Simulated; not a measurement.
# Sb4Se4I4, PBE with spin-orbit coupling: a self-consistent calculation at fixed positions

Program: an electronic-structure code (development build), plane waves with its own PAW datasets. The cell is strained, with displaced atoms. It was generated, and needn't be a real material.

## Input

Lengths are in Å, energies in eV and positions fractional. Keys for the starting density, mixing and convergence are left out.

```yaml
crystal:
  lattice:
    - [8.670459, -0.090651, -0.085677]
    - [-0.043012, 4.144278, -0.007253]
    - [-0.10256, -0.018299, 10.427192]
  atoms:
    - { symbol: Sb, position: [0.113125, 0.264672, 0.147117] }
    - { symbol: Sb, position: [0.371782, 0.790145, 0.617653] }
    - { symbol: Sb, position: [0.609428, 0.287393, 0.373539] }
    - { symbol: Sb, position: [0.900446, 0.7353, 0.888667] }
    - { symbol: Se, position: [0.853755, 0.261537, 0.067817] }
    - { symbol: Se, position: [0.659558, 0.747694, 0.569809] }
    - { symbol: Se, position: [0.33345, 0.289662, 0.468938] }
    - { symbol: Se, position: [0.187792, 0.750574, 0.966492] }
    - { symbol: I, position: [0.508152, 0.22509, 0.836946] }
    - { symbol: I, position: [0.969427, 0.738387, 0.335664] }
    - { symbol: I, position: [0.038098, 0.227363, 0.671905] }
    - { symbol: I, position: [0.494397, 0.759547, 0.154255] }
kpoints:
  mp_grid: { grid: [2, 4, 2], shift: [0.5, 0.5, 0.5] }
magnetization:
  noncollinear: true
  spin_orbit: true
scf:
  occupations: { method: fermi_dirac }
hamiltonian:
  pseudopotentials: { kind: paw_fr }
  xc: pbe
basis:
  ecutwfc: 420
```

## Result

- Free energy: -77890.8335 eV per cell, -6490.9028 eV per atom (its zero depends on the PAW datasets)
- Energy extrapolated to zero smearing: -77890.8324 eV per cell
- Valence electrons: 192
- k-points at the start of the run: 8
- Spin: spinor wavefunctions, with every site's spin moment under 0.01 μB

Electrons near each atom are the smooth valence density's integral over a sphere (radii in Å: Sb 1.40, Se 1.40, I 1.40). The spheres may overlap, only waves up to 11 Å⁻¹ are summed, and the values aren't ionic charges.

| Atom | Electrons |
|---|---|
| Sb 1 | 13.01 |
| Sb 2 | 13.03 |
| Sb 3 | 12.87 |
| Sb 4 | 12.89 |
| Se 5 | 15.10 |
| Se 6 | 14.93 |
| Se 7 | 15.12 |
| Se 8 | 14.92 |
| I 9 | 15.05 |
| I 10 | 15.06 |
| I 11 | 15.04 |
| I 12 | 15.04 |

Long-wave Fourier components of the smooth valence density, as its integral over the cell times exp(-iG·r), in electrons:

| h k l | d, Å | Re | Im |
|---|---|---|---|
| 0 0 1 | 10.426 | 0.67 | -1.42 |
| 1 0 0 | 8.668 | -0.10 | -4.91 |
| 1 0 -1 | 6.731 | 19.8 | 5.41 |
| 1 0 1 | 6.601 | 29.7 | -3.90 |
| 0 0 2 | 5.213 | 16.9 | -9.77 |
| 1 0 -2 | 4.507 | 4.42 | -5.12 |
| 1 0 2 | 4.429 | -13.4 | -4.81 |
| 2 0 0 | 4.334 | 31.5 | 0.99 |
| 0 1 0 | 4.144 | -2.44 | 0.55 |
| 2 0 -1 | 4.030 | 8.85 | 5.22 |
| 2 0 1 | 3.974 | -0.98 | 0.82 |
| 0 1 -1 | 3.856 | 5.07 | -4.96 |
| 0 1 1 | 3.846 | -1.31 | 10.7 |
| 1 -1 0 | 3.769 | 0.70 | -0.12 |

This state isn't known to be the ground state.
